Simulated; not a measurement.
# Ni2Re2Tm, PBE: a self-consistent calculation at fixed positions

Program: an electronic-structure code (development build), plane waves with its own PAW datasets. The cell is a known structure type with other elements put in, then strained and with its atoms displaced. It was generated, and needn't be a real material.

## Input

Lengths are in Å, energies in eV and positions fractional. Keys for the starting density, mixing and convergence are left out.

```yaml
crystal:
  lattice:
    - [-0.018297, 3.959654, -0.008443]
    - [3.963735, -0.018297, -0.038059]
    - [2.018367, 1.980804, -4.827871]
  atoms:
    - { symbol: Ni, position: [0.729833, 0.257614, 0.49983] }
    - { symbol: Ni, position: [0.267782, 0.73805, 0.49862] }
    - { symbol: Re, position: [0.420995, 0.410052, 0.242191] }
    - { symbol: Re, position: [0.618046, 0.640003, 0.745262] }
    - { symbol: Tm, position: [0.991052, 0.991482, 0.002602] }
kpoints:
  mp_grid: { grid: [5, 5, 4], shift: [0.5, 0.5, 0.0] }
magnetization:
  spin_polarized: false
scf:
  occupations: { method: fermi_dirac }
  lower_state_search: "off"
hamiltonian:
  pseudopotentials: { kind: paw }
  xc: pbe
basis:
  ecutwfc: 420
```

## Result

- Free energy: -46324.2712 eV per cell, -9264.8542 eV per atom (its zero depends on the PAW datasets)
- Energy extrapolated to zero smearing: -46324.0411 eV per cell
- Valence electrons: 89
- k-points at the start of the run: 51
- Spin: not polarised

Electrons near each atom are the smooth valence density's integral over a sphere (radii in Å: Ni 1.38, Re 1.40, Tm 1.40). The spheres may overlap, only waves up to 11 Å⁻¹ are summed, and the values aren't ionic charges.

| Atom | Electrons |
|---|---|
| Ni 1 | 18.62 |
| Ni 2 | 18.55 |
| Re 3 | 14.24 |
| Re 4 | 14.15 |
| Tm 5 | 21.06 |

Long-wave Fourier components of the smooth valence density, as its integral over the cell times exp(-iG·r), in electrons:

| h k l | d, Å | Re | Im |
|---|---|---|---|
| 0 0 1 | 4.804 | -12.3 | -0.47 |
| 0 1 1 | 3.689 | 6.23 | 2.28 |
| 1 0 1 | 3.667 | 9.27 | 1.73 |
| 1 0 0 | 3.655 | -2.09 | 2.95 |
| 0 1 0 | 3.639 | 0.97 | 3.26 |
| 1 -1 0 | 2.814 | 4.45 | 0.73 |
| 1 1 1 | 2.788 | 3.13 | -2.83 |
| 0 1 2 | 2.515 | 22.0 | -0.51 |
| 1 0 2 | 2.495 | 21.7 | -0.17 |
| 1 0 -1 | 2.485 | 24.2 | -0.18 |
| 0 1 -1 | 2.468 | 23.4 | -0.66 |
| 1 -1 -1 | 2.439 | 38.9 | 0.00 |
| 1 1 2 | 2.429 | 35.2 | 2.33 |
| 1 -1 1 | 2.417 | 36.1 | -0.31 |

This state isn't known to be the ground state.
